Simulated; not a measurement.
# K2ScF6Na, a composed functional: a self-consistent calculation at fixed positions

Program: an electronic-structure code (development build), plane waves with its own PAW datasets. The cell is disordered. It was generated, and needn't be a real material.

## Input

Lengths are in Å, energies in eV and positions fractional. Keys for the starting density, mixing and convergence are left out.

```yaml
crystal:
  lattice:
    - [5.26185, 0.739899, 0.258696]
    - [-0.013685, 5.231565, -0.268222]
    - [0.523783, 0.870495, 5.531101]
  atoms:
    - { symbol: K, position: [0.640815, 0.681582, 0.128965] }
    - { symbol: K, position: [0.628743, 0.176217, 0.587555] }
    - { symbol: Sc, position: [0.09305, 0.01805, 0.141196] }
    - { symbol: F, position: [0.148008, 0.713145, 0.709836] }
    - { symbol: F, position: [0.679508, 0.200512, 0.094376] }
    - { symbol: F, position: [0.481436, 0.707446, 0.57479] }
    - { symbol: F, position: [0.052795, 0.429914, 0.947915] }
    - { symbol: F, position: [0.046868, 0.226537, 0.747251] }
    - { symbol: F, position: [0.86258, 0.505744, 0.746374] }
    - { symbol: Na, position: [0.12631, 0.480499, 0.391279] }
kpoints:
  mp_grid: { grid: [4, 4, 3], shift: [0.0, 0.5, 0.0] }
magnetization:
  spin_polarized: false
scf:
  occupations: { method: fermi_dirac, width: 0.0253 }
  lower_state_search: "off"
hamiltonian:
  pseudopotentials: { kind: paw }
  xc: { exchange: { rpbe: 0.21, rpw86: 0.79 }, correlation: lda }
basis:
  ecutwfc: 420
```

## Result

- Free energy: -11759.0991 eV per cell, -1175.9099 eV per atom (its zero depends on the PAW datasets)
- Energy extrapolated to zero smearing: -11759.0930 eV per cell
- Valence electrons: 80
- k-points at the start of the run: 24
- Spin: not polarised

Electrons near each atom are the smooth valence density's integral over a sphere (radii in Å: K 1.40, Sc 1.40, F 0.96, Na 1.40). The spheres may overlap, only waves up to 11 Å⁻¹ are summed, and the values aren't ionic charges.

| Atom | Electrons |
|---|---|
| K 1 | 7.94 |
| K 2 | 7.88 |
| Sc 3 | 9.34 |
| F 4 | 6.65 |
| F 5 | 6.69 |
| F 6 | 6.66 |
| F 7 | 6.76 |
| F 8 | 6.78 |
| F 9 | 6.78 |
| Na 10 | 8.42 |

Long-wave Fourier components of the smooth valence density, as its integral over the cell times exp(-iG·r), in electrons:

| h k l | d, Å | Re | Im |
|---|---|---|---|
| 0 0 1 | 5.530 | 2.04 | 7.88 |
| 1 0 0 | 5.213 | 14.5 | 1.19 |
| 0 1 0 | 5.173 | -11.7 | -4.31 |
| 1 0 1 | 4.113 | 9.42 | 11.8 |
| 0 1 1 | 3.947 | 4.95 | -13.4 |
| 1 1 0 | 3.912 | -0.85 | -8.02 |
| 0 1 -1 | 3.628 | 3.98 | 2.19 |
| 1 0 -1 | 3.538 | 7.53 | -0.95 |
| 1 1 1 | 3.497 | 3.11 | -9.59 |
| 1 -1 0 | 3.471 | -13.4 | 9.62 |
| 1 -1 1 | 2.999 | 6.97 | -16.4 |
| 1 1 -1 | 2.958 | -3.99 | -4.60 |
| 1 -1 -1 | 2.884 | 5.92 | 6.06 |
| 0 0 2 | 2.765 | -3.69 | -17.7 |

This state isn't known to be the ground state.
